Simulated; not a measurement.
# CdCa2P2F3Mo, r2SCAN: a self-consistent calculation at fixed positions

Program: an electronic-structure code (development build), plane waves with its own PAW datasets. The cell is a stack of two films. It was generated, and needn't be a real material.

## Input

Lengths are in Å, energies in eV and positions fractional. Keys for the starting density, mixing and convergence are left out.

```yaml
crystal:
  lattice:
    - [4.03963, -0.007031, 0.057691]
    - [-0.007031, 4.003471, 0.128473]
    - [0.168736, 0.375764, 11.748202]
  atoms:
    - { symbol: Cd, position: [0.720535, 0.109543, 0.316092] }
    - { symbol: Ca, position: [0.32458, 0.589607, 0.482345] }
    - { symbol: Ca, position: [0.212082, 0.672131, 0.107283] }
    - { symbol: P, position: [0.805647, 0.167567, 0.118695] }
    - { symbol: P, position: [0.787229, 0.095172, 0.48953] }
    - { symbol: F, position: [0.429081, 0.819882, 0.72422] }
    - { symbol: F, position: [0.418457, 0.323851, 0.868174] }
    - { symbol: F, position: [0.96861, 0.349453, 0.719421] }
    - { symbol: Mo, position: [0.508191, 0.329052, 0.70856] }
kpoints:
  mp_grid: { grid: [5, 5, 2], shift: [0.0, 0.0, 0.5] }
magnetization:
  spin_polarized: true
scf:
  occupations: { method: fermi_dirac }
hamiltonian:
  pseudopotentials: { kind: paw }
  xc: r2scan
basis:
  ecutwfc: 500
```

## Result

- Free energy: -20829.2708 eV per cell, -2314.3634 eV per atom (its zero depends on the PAW datasets)
- Energy extrapolated to zero smearing: -20829.2583 eV per cell
- Valence electrons: 85
- k-points at the start of the run: 25
- Spin: collinear
- Total spin moment of the cell: about 3.0 μB

Electrons near each atom are the smooth valence density's integral over a sphere (radii in Å: Cd 1.40, Ca 1.40, P 1.39, F 0.96, Mo 1.40). The spheres may overlap, only waves up to 11 Å⁻¹ are summed, and the values aren't ionic charges. The spin moments are the program's own, from other spheres that don't overlap.

| Atom | Electrons | Spin moment, μB |
|---|---|---|
| Cd 1 | 19.25 | 0.00 |
| Ca 2 | 8.55 | 0.06 |
| Ca 3 | 8.50 | 0.00 |
| P 4 | 4.65 | 0.00 |
| P 5 | 5.07 | -0.01 |
| F 6 | 6.79 | 0.07 |
| F 7 | 6.74 | 0.07 |
| F 8 | 6.82 | 0.09 |
| Mo 9 | 12.97 | 1.34 |

Long-wave Fourier components of the smooth valence density, as its integral over the cell times exp(-iG·r), in electrons:

| h k l | d, Å | Re | Im |
|---|---|---|---|
| 0 0 1 | 11.726 | -12.2 | 3.33 |
| 0 0 2 | 5.863 | -20.7 | -0.34 |
| 1 0 0 | 4.038 | -17.2 | 4.63 |
| 0 1 0 | 3.997 | -1.14 | -18.0 |
| 0 0 3 | 3.909 | 8.22 | -19.6 |
| 0 1 1 | 3.860 | 1.21 | -13.5 |
| 1 0 1 | 3.853 | 18.5 | -19.3 |
| 1 0 -1 | 3.785 | -10.3 | 3.19 |
| 0 1 -1 | 3.712 | -7.79 | 19.6 |
| 0 1 2 | 3.406 | 4.20 | 24.4 |
| 1 0 2 | 3.372 | -3.24 | -18.6 |
| 1 0 -2 | 3.282 | 17.6 | -6.53 |
| 0 1 -2 | 3.208 | -17.4 | 6.14 |
| 0 0 4 | 2.932 | 5.10 | -0.24 |

This state isn't known to be the ground state.
